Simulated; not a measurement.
# O6Se2Pb2, PBE: a self-consistent calculation at fixed positions

Program: an electronic-structure code (development build), plane waves with its own PAW datasets. The cell is a crystal's, with a point defect. It was generated, and needn't be a real material.

## Input

Lengths are in Å, energies in eV and positions fractional. Keys for the starting density, mixing and convergence are left out.

```yaml
crystal:
  lattice:
    - [4.630626, -0.087189, -0.030096]
    - [-0.105825, 5.515291, -0.00747]
    - [-1.947188, 0.027267, 6.356958]
  atoms:
    - { symbol: O, position: [0.082557, 0.748758, 0.162576] }
    - { symbol: Se, position: [0.905286, 0.24733, 0.8315] }
    - { symbol: O, position: [0.703629, 0.753046, 0.120774] }
    - { symbol: O, position: [0.292819, 0.243504, 0.868613] }
    - { symbol: Pb, position: [0.62203, 0.251861, 0.299373] }
    - { symbol: Pb, position: [0.357813, 0.752259, 0.698516] }
    - { symbol: Se, position: [0.193355, 0.515136, 0.335129] }
    - { symbol: O, position: [0.808592, 0.010279, 0.667863] }
    - { symbol: O, position: [0.801465, 0.487104, 0.661712] }
    - { symbol: O, position: [0.20677, 0.979159, 0.340717] }
kpoints:
  mp_grid: { grid: [4, 3, 3], shift: [0.5, 0.0, 0.5] }
magnetization:
  spin_polarized: false
scf:
  occupations: { method: gaussian, width: 0.0147 }
  lower_state_search: "off"
hamiltonian:
  pseudopotentials: { kind: paw }
  xc: pbe
basis:
  ecutwfc: 420
```

## Result

- Free energy: -38142.9045 eV per cell, -3814.2904 eV per atom (its zero depends on the PAW datasets)
- Energy extrapolated to zero smearing: -38142.9045 eV per cell
- Valence electrons: 96
- k-points at the start of the run: 18
- Spin: not polarised

Electrons near each atom are the smooth valence density's integral over a sphere (radii in Å: O 0.95, Se 1.40, Pb 1.40). The spheres may overlap, only waves up to 11 Å⁻¹ are summed, and the values aren't ionic charges.

| Atom | Electrons |
|---|---|
| O 1 | 5.55 |
| Se 2 | 16.77 |
| O 3 | 5.37 |
| O 4 | 5.66 |
| Pb 5 | 11.90 |
| Pb 6 | 11.84 |
| Se 7 | 15.72 |
| O 8 | 5.77 |
| O 9 | 5.72 |
| O 10 | 5.44 |

Long-wave Fourier components of the smooth valence density, as its integral over the cell times exp(-iG·r), in electrons:

| h k l | d, Å | Re | Im |
|---|---|---|---|
| 0 0 1 | 6.344 | -5.62 | 0.57 |
| 0 1 0 | 5.512 | -7.85 | -7.23 |
| 1 0 0 | 4.417 | 8.06 | -3.48 |
| 1 0 -1 | 4.273 | 15.0 | 2.15 |
| 0 1 -1 | 4.167 | -2.01 | -11.5 |
| 0 1 1 | 4.155 | 10.4 | 3.09 |
| 1 -1 0 | 3.511 | -17.0 | 11.0 |
| 1 -1 -1 | 3.434 | 23.9 | 0.80 |
| 1 1 0 | 3.386 | 11.6 | 1.51 |
| 1 1 -1 | 3.323 | -31.9 | -11.6 |
| 1 0 1 | 3.203 | -6.41 | 9.44 |
| 0 0 2 | 3.172 | -32.1 | 11.4 |
| 1 0 -2 | 3.043 | -16.9 | -4.24 |
| 1 -1 1 | 2.804 | -5.59 | -0.42 |

This state isn't known to be the ground state.
